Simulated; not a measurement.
# S4N4H4Ca2, r2SCAN: a self-consistent calculation at fixed positions

Program: an electronic-structure code (development build), plane waves with its own PAW datasets. The cell is a known structure type with other elements put in, at an estimated volume. It was generated, and needn't be a real material.

## Input

Lengths are in Å, energies in eV and positions fractional. Keys for the starting density, mixing and convergence are left out.

```yaml
crystal:
  lattice:
    - [4.751542, 3.173953, 0.0]
    - [4.751542, -3.173953, 0.0]
    - [0.111316, 0.0, -7.777657]
  atoms:
    - { symbol: S, position: [0.7378, 0.8571, 0.32446] }
    - { symbol: S, position: [0.1429, 0.2622, 0.17554] }
    - { symbol: S, position: [0.2622, 0.1429, 0.67554] }
    - { symbol: S, position: [0.8571, 0.7378, 0.82446] }
    - { symbol: "N", position: [0.7714, 0.3418, 0.5504] }
    - { symbol: "N", position: [0.6582, 0.2286, 0.9496] }
    - { symbol: "N", position: [0.2286, 0.6582, 0.4496] }
    - { symbol: "N", position: [0.3418, 0.7714, 0.0504] }
    - { symbol: H, position: [0.9764, 0.256, 0.6015] }
    - { symbol: H, position: [0.744, 0.0236, 0.8985] }
    - { symbol: H, position: [0.0236, 0.744, 0.3985] }
    - { symbol: H, position: [0.256, 0.9764, 0.1015] }
    - { symbol: Ca, position: [0.59235, 0.40765, 0.25] }
    - { symbol: Ca, position: [0.40765, 0.59235, 0.75] }
kpoints:
  mp_grid: { grid: [4, 4, 3], shift: [0.0, 0.0, 0.0] }
magnetization:
  spin_polarized: false
scf:
  occupations: { method: fermi_dirac }
  lower_state_search: "off"
hamiltonian:
  pseudopotentials: { kind: paw }
  xc: r2scan
basis:
  ecutwfc: 500
```

## Result

- Free energy: -8856.5214 eV per cell, -632.6087 eV per atom (its zero depends on the PAW datasets)
- Energy extrapolated to zero smearing: -8856.2080 eV per cell
- Valence electrons: 68
- k-points at the start of the run: 17
- Spin: not polarised

Electrons near each atom are the smooth valence density's integral over a sphere (radii in Å: S 1.32, N 1.02, H 0.66, Ca 1.40). The spheres may overlap, only waves up to 11 Å⁻¹ are summed, and the values aren't ionic charges.

| Atom | Electrons |
|---|---|
| S 1 | 4.99 |
| S 2 | 4.99 |
| S 3 | 4.99 |
| S 4 | 4.99 |
| N 5 | 4.51 |
| N 6 | 4.51 |
| N 7 | 4.51 |
| N 8 | 4.51 |
| H 9 | 0.82 |
| H 10 | 0.82 |
| H 11 | 0.82 |
| H 12 | 0.82 |
| Ca 13 | 8.40 |
| Ca 14 | 8.40 |

Long-wave Fourier components of the smooth valence density, as its integral over the cell times exp(-iG·r), in electrons:

| h k l | d, Å | Re | Im |
|---|---|---|---|
| 0 1 0 | 5.278 | -10.3 | 0.00 |
| 1 0 0 | 5.278 | -10.3 | 0.00 |
| 1 1 0 | 4.751 | 14.2 | 0.00 |
| 0 1 1 | 4.384 | 0.32 | 0.00 |
| 1 0 1 | 4.384 | -0.32 | 0.00 |
| 0 1 -1 | 4.351 | 7.67 | 0.00 |
| 1 0 -1 | 4.351 | -7.67 | 0.00 |
| 0 0 2 | 3.889 | -8.43 | 0.00 |
| 1 -1 0 | 3.174 | -0.12 | 0.00 |
| 0 1 2 | 3.143 | -2.17 | 0.00 |
| 1 0 2 | 3.143 | -2.17 | 0.00 |
| 0 1 -2 | 3.119 | 13.9 | 0.00 |
| 1 0 -2 | 3.119 | 13.9 | 0.00 |
| 1 1 2 | 3.031 | -9.88 | 0.00 |

This state isn't known to be the ground state.
